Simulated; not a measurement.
# Gd3Ni7P4, r2SCAN: a self-consistent calculation at fixed positions

Program: an electronic-structure code (development build), plane waves with its own PAW datasets. The cell is a known structure type with other elements put in, at an estimated volume. It was generated, and needn't be a real material.

## Input

Lengths are in Å, energies in eV and positions fractional. Keys for the starting density, mixing and convergence are left out.

```yaml
crystal:
  lattice:
    - [0.0, 3.891052, 0.0]
    - [7.46685, -1.945526, 0.0]
    - [-2.116892, 1.945526, -7.401551]
  atoms:
    - { symbol: Gd, position: [0.68046, 0.67724, 0.31632] }
    - { symbol: Gd, position: [0.31954, 0.32276, 0.68368] }
    - { symbol: Gd, position: [0.0, 0.0, 0.0] }
    - { symbol: Ni, position: [0.50957, 0.28296, 0.26382] }
    - { symbol: Ni, position: [0.49043, 0.71704, 0.73618] }
    - { symbol: Ni, position: [0.30562, 0.9714, 0.36016] }
    - { symbol: Ni, position: [0.69438, 0.0286, 0.63984] }
    - { symbol: Ni, position: [0.1664, 0.42037, 0.08757] }
    - { symbol: Ni, position: [0.8336, 0.57963, 0.91243] }
    - { symbol: Ni, position: [0.0, 0.5, 0.5] }
    - { symbol: P, position: [0.34016, 0.74452, 0.0642] }
    - { symbol: P, position: [0.65984, 0.25548, 0.9358] }
    - { symbol: P, position: [0.10537, 0.81874, 0.608] }
    - { symbol: P, position: [0.89463, 0.18126, 0.392] }
kpoints:
  mp_grid: { grid: [5, 3, 3], shift: [0.5, 0.0, 0.0] }
magnetization:
  spin_polarized: false
scf:
  occupations: { method: cold, width: 0.0273 }
hamiltonian:
  pseudopotentials: { kind: paw }
  xc: r2scan
basis:
  ecutwfc: 500
```

## Result

- Free energy: -71978.9967 eV per cell, -5141.3569 eV per atom (its zero depends on the PAW datasets)
- Energy extrapolated to zero smearing: -71978.9965 eV per cell
- Valence electrons: 200
- k-points at the start of the run: 23
- Spin: not polarised

Electrons near each atom are the smooth valence density's integral over a sphere (radii in Å: Gd 1.40, Ni 1.38, P 1.39). The spheres may overlap, only waves up to 11 Å⁻¹ are summed, and the values aren't ionic charges.

| Atom | Electrons |
|---|---|
| Gd 1 | 15.94 |
| Gd 2 | 15.94 |
| Gd 3 | 15.93 |
| Ni 4 | 17.68 |
| Ni 5 | 17.68 |
| Ni 6 | 17.73 |
| Ni 7 | 17.73 |
| Ni 8 | 17.67 |
| Ni 9 | 17.67 |
| Ni 10 | 17.73 |
| P 11 | 4.79 |
| P 12 | 4.79 |
| P 13 | 4.80 |
| P 14 | 4.80 |

Long-wave Fourier components of the smooth valence density, as its integral over the cell times exp(-iG·r), in electrons:

| h k l | d, Å | Re | Im |
|---|---|---|---|
| 0 0 1 | 7.402 | -8.45 | 0.00 |
| 0 1 0 | 7.179 | -15.4 | 0.00 |
| 0 1 -1 | 6.051 | 1.92 | 0.00 |
| 0 1 1 | 4.564 | -23.5 | 0.00 |
| 0 1 -2 | 3.734 | 14.9 | 0.00 |
| 1 0 0 | 3.704 | -6.90 | 0.00 |
| 1 -1 1 | 3.704 | -6.92 | 0.00 |
| 0 0 2 | 3.701 | -6.06 | 0.00 |
| 0 2 -1 | 3.647 | -13.1 | 0.00 |
| 0 2 0 | 3.590 | 20.4 | 0.00 |
| 1 0 1 | 3.579 | 4.94 | 0.00 |
| 1 -1 0 | 3.579 | 4.94 | 0.00 |
| 1 0 -1 | 3.098 | 29.6 | 0.00 |
| 1 -1 2 | 3.098 | 29.6 | 0.00 |

This state isn't known to be the ground state.
